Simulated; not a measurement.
# Li4Ir4B4, r2SCAN: a self-consistent calculation at fixed positions

Program: an electronic-structure code (development build), plane waves with its own PAW datasets. The cell is strained, with displaced atoms. It was generated, and needn't be a real material.

## Input

Lengths are in Å, energies in eV and positions fractional. Keys for the starting density, mixing and convergence are left out.

```yaml
crystal:
  lattice:
    - [-0.015368, 4.754202, 3.175038]
    - [0.008646, -4.748897, 3.167098]
    - [5.421943, -0.01638, -3.176819]
  atoms:
    - { symbol: Li, position: [0.550224, 0.530687, 0.00335] }
    - { symbol: Li, position: [0.959896, 0.491536, 0.485117] }
    - { symbol: Li, position: [0.986043, 0.511294, 0.97686] }
    - { symbol: Li, position: [0.046096, 0.017562, 0.526656] }
    - { symbol: Ir, position: [0.534204, 0.302184, 0.537133] }
    - { symbol: Ir, position: [0.207315, 0.958303, 0.96058] }
    - { symbol: Ir, position: [0.492738, 0.739965, 0.499551] }
    - { symbol: Ir, position: [0.771074, 0.001949, 0.02082] }
    - { symbol: B, position: [0.193861, 0.26077, 0.235873] }
    - { symbol: B, position: [0.560706, 0.973378, 0.279644] }
    - { symbol: B, position: [0.81414, 0.728756, 0.779062] }
    - { symbol: B, position: [0.470196, 0.040768, 0.775439] }
kpoints:
  mp_grid: { grid: [4, 4, 4], shift: [0.0, 0.0, 0.5] }
magnetization:
  spin_polarized: false
scf:
  occupations: { method: methfessel_paxton, width: 0.1932 }
  lower_state_search: "off"
hamiltonian:
  pseudopotentials: { kind: paw }
  xc: r2scan
basis:
  ecutwfc: 500
```

## Result

- Free energy: -49245.7647 eV per cell, -4103.8137 eV per atom (its zero depends on the PAW datasets)
- Energy extrapolated to zero smearing: -49245.7650 eV per cell
- Valence electrons: 92
- k-points at the start of the run: 32
- Spin: not polarised

Electrons near each atom are the smooth valence density's integral over a sphere (radii in Å: Li 1.40, Ir 1.40, B 1.15). The spheres may overlap, only waves up to 11 Å⁻¹ are summed, and the values aren't ionic charges.

| Atom | Electrons |
|---|---|
| Li 1 | 2.82 |
| Li 2 | 2.87 |
| Li 3 | 2.92 |
| Li 4 | 2.76 |
| Ir 5 | 16.23 |
| Ir 6 | 16.43 |
| Ir 7 | 16.14 |
| Ir 8 | 16.44 |
| B 9 | 3.02 |
| B 10 | 2.75 |
| B 11 | 3.68 |
| B 12 | 2.99 |

Long-wave Fourier components of the smooth valence density, as its integral over the cell times exp(-iG·r), in electrons:

| h k l | d, Å | Re | Im |
|---|---|---|---|
| 0 0 1 | 5.418 | 0.37 | 5.42 |
| 1 0 -1 | 4.755 | 26.1 | 1.27 |
| 1 -1 0 | 4.752 | 3.55 | -1.60 |
| 0 1 0 | 4.742 | 20.7 | 4.12 |
| 0 1 -1 | 4.738 | 27.9 | 2.68 |
| 1 0 0 | 4.738 | -19.4 | 3.86 |
| 1 -1 -1 | 3.582 | -10.1 | -0.54 |
| 1 -1 1 | 3.564 | 11.0 | -0.23 |
| 1 1 -1 | 3.171 | -1.17 | 1.16 |
| 1 0 -2 | 2.988 | -17.0 | -1.74 |
| 0 1 1 | 2.981 | 18.5 | 2.94 |
| 0 1 -2 | 2.978 | 14.8 | 1.15 |
| 1 0 1 | 2.975 | 21.2 | -1.62 |
| 2 -1 -1 | 2.747 | -17.4 | 2.49 |

This state isn't known to be the ground state.
